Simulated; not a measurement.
# Cu3NbS4, r2SCAN +U: a self-consistent calculation at fixed positions

Program: an electronic-structure code (development build), plane waves with its own PAW datasets. The cell is strained, with displaced atoms. It was generated, and needn't be a real material.

## Input

Lengths are in Å, energies in eV and positions fractional. Keys for the starting density, mixing and convergence are left out.

```yaml
crystal:
  lattice:
    - [5.41135, -0.00027, 0.001597]
    - [-0.00027, 5.414033, 6.7e-05]
    - [0.001597, 6.7e-05, 5.421129]
  atoms:
    - { symbol: Cu, position: [0.505359, 0.003207, 0.993867] }
    - { symbol: Cu, position: [0.020318, 0.499567, 0.979266] }
    - { symbol: Cu, position: [0.008488, 0.989288, 0.48829] }
    - { symbol: Nb, position: [0.986412, 0.010936, 0.004723] }
    - { symbol: S, position: [0.235531, 0.238911, 0.218104] }
    - { symbol: S, position: [0.239186, 0.779948, 0.759363] }
    - { symbol: S, position: [0.763703, 0.771001, 0.238702] }
    - { symbol: S, position: [0.767777, 0.26656, 0.764796] }
kpoints:
  mp_grid: { grid: [4, 4, 4], shift: [0.5, 0.5, 0.0] }
magnetization:
  spin_polarized: false
scf:
  occupations: { method: fermi_dirac }
  lower_state_search: "off"
hamiltonian:
  pseudopotentials: { kind: paw }
  xc: r2scan
  hubbard:
    projectors: all-electron-ortho-atomic
    sites: [{ species: Cu, l: d, u_eff: 5.1 }]
basis:
  ecutwfc: 500
```

## Result

- Free energy: -28083.8868 eV per cell, -3510.4859 eV per atom (its zero depends on the PAW datasets)
- Energy extrapolated to zero smearing: -28083.8868 eV per cell
- Valence electrons: 94
- k-points at the start of the run: 32
- Spin: not polarised

Electrons near each atom are the smooth valence density's integral over a sphere (radii in Å: Cu 1.40, Nb 1.40, S 1.32). The spheres may overlap, only waves up to 11 Å⁻¹ are summed, and the values aren't ionic charges.

| Atom | Electrons |
|---|---|
| Cu 1 | 18.96 |
| Cu 2 | 19.04 |
| Cu 3 | 18.94 |
| Nb 4 | 12.22 |
| S 5 | 5.68 |
| S 6 | 5.61 |
| S 7 | 5.63 |
| S 8 | 5.58 |

Eigenvalues of the Hubbard occupation matrices (for one spin):

- Cu 1 3d: 0.97 0.97 0.98 0.99 0.99
- Cu 2 3d: 0.96 0.98 0.98 0.99 0.99
- Cu 3 3d: 0.97 0.98 0.99 0.99 0.99

Long-wave Fourier components of the smooth valence density, as the integral over the cell of the density times exp(-iG·r), in electrons:

| h k l | d, Å | Re | Im |
|---|---|---|---|
| 0 0 1 | 5.421 | 29.5 | 1.43 |
| 0 1 0 | 5.414 | 28.9 | -0.04 |
| 1 0 0 | 5.411 | 29.1 | -1.68 |
| 1 0 1 | 3.831 | -7.27 | -0.22 |
| 0 1 1 | 3.831 | -7.07 | -5.95 |
| 0 1 -1 | 3.831 | -7.40 | 0.70 |
| 1 0 -1 | 3.829 | -7.87 | -0.26 |
| 1 -1 0 | 3.828 | -7.47 | 1.04 |
| 1 1 0 | 3.827 | -7.33 | 2.21 |
| 1 -1 1 | 3.127 | -36.4 | -9.86 |
| 1 1 1 | 3.127 | -36.7 | 9.52 |
| 1 -1 -1 | 3.126 | -37.3 | 19.8 |
| 1 1 -1 | 3.126 | -38.4 | -4.75 |
| 0 0 2 | 2.711 | 38.8 | 5.85 |

This state isn't known to be the ground state.
